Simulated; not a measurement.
# Pd2Fe2Sb6, a composed functional +U: a self-consistent calculation at fixed positions

Program: an electronic-structure code (development build), plane waves with its own PAW datasets. The cell is a known structure type with other elements put in, at an estimated volume. It was generated, and needn't be a real material.

## Input

Lengths are in Å, energies in eV and positions fractional. Keys for the starting density, mixing and convergence are left out.

```yaml
crystal:
  lattice:
    - [6.498558, 0.0, 0.0]
    - [-3.249279, 5.62792, 0.0]
    - [0.0, 0.0, 5.115975]
  atoms:
    - { symbol: Pd, position: [0.33333, 0.66667, 0.24064] }
    - { symbol: Pd, position: [0.66667, 0.33333, 0.74064] }
    - { symbol: Fe, position: [0.0, 0.0, 0.99046] }
    - { symbol: Fe, position: [0.0, 0.0, 0.49046] }
    - { symbol: Sb, position: [0.16846, 0.33692, 0.73768] }
    - { symbol: Sb, position: [0.66308, 0.83154, 0.74047] }
    - { symbol: Sb, position: [0.16846, 0.83154, 0.74047] }
    - { symbol: Sb, position: [0.83154, 0.66308, 0.24047] }
    - { symbol: Sb, position: [0.33692, 0.16846, 0.24047] }
    - { symbol: Sb, position: [0.83154, 0.16846, 0.24047] }
kpoints:
  mp_grid: { grid: [3, 3, 4], shift: [0.0, 0.0, 0.0] }
magnetization:
  spin_polarized: false
scf:
  occupations: { method: fermi_dirac, width: 0.0275 }
  lower_state_search: "off"
hamiltonian:
  pseudopotentials: { kind: paw }
  xc: { exchange: rpbe, correlation: lyp }
  hubbard:
    projectors: all-electron-ortho-atomic
    sites:
      - { species: Fe, l: d, u_eff: 1.2 }
      - { species: Pd, l: d, u_eff: 0.51 }
basis:
  ecutwfc: 420
```

## Result

- Free energy: -61849.6893 eV per cell, -6184.9689 eV per atom (its zero depends on the PAW datasets)
- Energy extrapolated to zero smearing: -61849.6757 eV per cell
- Valence electrons: 158
- k-points at the start of the run: 14
- Spin: not polarised

Electrons near each atom are the smooth valence density's integral over a sphere (radii in Å: Pd 1.40, Fe 1.40, Sb 1.40). The spheres may overlap, only waves up to 11 Å⁻¹ are summed, and the values aren't ionic charges.

| Atom | Electrons |
|---|---|
| Pd 1 | 17.19 |
| Pd 2 | 17.19 |
| Fe 3 | 17.48 |
| Fe 4 | 17.49 |
| Sb 5 | 13.40 |
| Sb 6 | 13.40 |
| Sb 7 | 13.40 |
| Sb 8 | 13.40 |
| Sb 9 | 13.40 |
| Sb 10 | 13.40 |

Eigenvalues of the Hubbard occupation matrices (for one spin):

- Pd 1 4d: 0.94 0.95 0.95 0.96 0.96
- Pd 2 4d: 0.94 0.95 0.95 0.96 0.96
- Fe 3 3d: 0.63 0.71 0.72 0.85 0.85
- Fe 4 3d: 0.63 0.71 0.72 0.85 0.85

Long-wave Fourier components of the smooth valence density, as its integral over the cell times exp(-iG·r), in electrons:

| h k l | d, Å | Re | Im |
|---|---|---|---|
| 0 1 0 | 5.628 | 24.7 | 0.00 |
| 1 0 0 | 5.628 | 24.7 | 0.00 |
| 1 -1 0 | 5.628 | 24.7 | 0.00 |
| 0 0 1 | 5.116 | -0.21 | -0.01 |
| 0 1 1 | 3.786 | 5.01 | 0.43 |
| 0 1 -1 | 3.786 | -4.82 | 0.42 |
| 1 0 1 | 3.786 | -5.02 | -0.12 |
| 1 0 -1 | 3.786 | 4.84 | -0.10 |
| 1 -1 1 | 3.786 | 4.84 | 0.10 |
| 1 -1 -1 | 3.786 | -5.02 | 0.12 |
| 1 1 0 | 3.249 | 30.4 | 0.00 |
| 1 -2 0 | 3.249 | 30.4 | 0.00 |
| 2 -1 0 | 3.249 | 30.4 | 0.00 |
| 0 2 0 | 2.814 | -13.9 | 0.00 |

This state isn't known to be the ground state.
